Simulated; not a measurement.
# Zn2Sc2, a composed functional: a self-consistent calculation at fixed positions

Program: an electronic-structure code (development build), plane waves with its own PAW datasets. The cell is a known structure type with other elements put in, at an estimated volume, with no exact symmetry. It was generated, and needn't be a real material.

## Input

Lengths are in Å, energies in eV and positions fractional. Keys for the starting density, mixing and convergence are left out.

```yaml
crystal:
  lattice:
    - [6.62288288, 0.00059697, -0.01148789]
    - [0.00029798, 3.31077474, -0.00951438]
    - [-0.00574395, -0.00951438, 3.31462845]
  atoms:
    - { symbol: Zn, position: [0.251589, 0.479815, 0.509904] }
    - { symbol: Zn, position: [0.745066, 0.487003, 0.491318] }
    - { symbol: Sc, position: [0.00089, 0.969137, 0.02784] }
    - { symbol: Sc, position: [0.497385, 0.985874, 5.4e-05] }
kpoints:
  mp_grid: { grid: [3, 5, 5], shift: [0.0, 0.0, 0.0] }
magnetization:
  spin_polarized: false
scf:
  occupations: { method: fermi_dirac }
  lower_state_search: "off"
hamiltonian:
  pseudopotentials: { kind: paw }
  xc: { exchange: { pbe: 0.69, rpbe: 0.31 }, correlation: pbesol }
basis:
  ecutwfc: 420
```

## Result

- Free energy: -10935.3337 eV per cell, -2733.8334 eV per atom (its zero depends on the PAW datasets)
- Energy extrapolated to zero smearing: -10935.2651 eV per cell
- Valence electrons: 46
- k-points at the start of the run: 38
- Spin: not polarised

Electrons near each atom are the smooth valence density's integral over a sphere (radii in Å: Zn 1.40, Sc 1.40). The spheres may overlap, only waves up to 11 Å⁻¹ are summed, and the values aren't ionic charges.

| Atom | Electrons |
|---|---|
| Zn 1 | 11.38 |
| Zn 2 | 11.36 |
| Sc 3 | 9.50 |
| Sc 4 | 9.50 |

Long-wave Fourier components of the smooth valence density, as its integral over the cell times exp(-iG·r), in electrons:

| h k l | d, Å | Re | Im |
|---|---|---|---|
| 1 0 0 | 6.623 | -0.45 | -0.22 |
| 0 0 1 | 3.315 | -4.28 | -1.14 |
| 2 0 0 | 3.311 | -4.18 | -0.23 |
| 0 1 0 | 3.311 | -4.26 | 0.07 |
| 1 0 -1 | 2.968 | -0.74 | 0.94 |
| 1 1 0 | 2.962 | -0.12 | 0.51 |
| 1 -1 0 | 2.961 | 0.61 | -0.86 |
| 1 0 1 | 2.960 | 1.23 | -1.22 |
| 0 1 -1 | 2.349 | 23.8 | 3.77 |
| 2 0 -1 | 2.347 | 24.2 | 1.32 |
| 2 1 0 | 2.341 | 24.0 | 3.28 |
| 2 -1 0 | 2.341 | 24.0 | -2.47 |
| 2 0 1 | 2.339 | 24.0 | -0.50 |
| 0 1 1 | 2.336 | 24.1 | 1.96 |

This state isn't known to be the ground state.
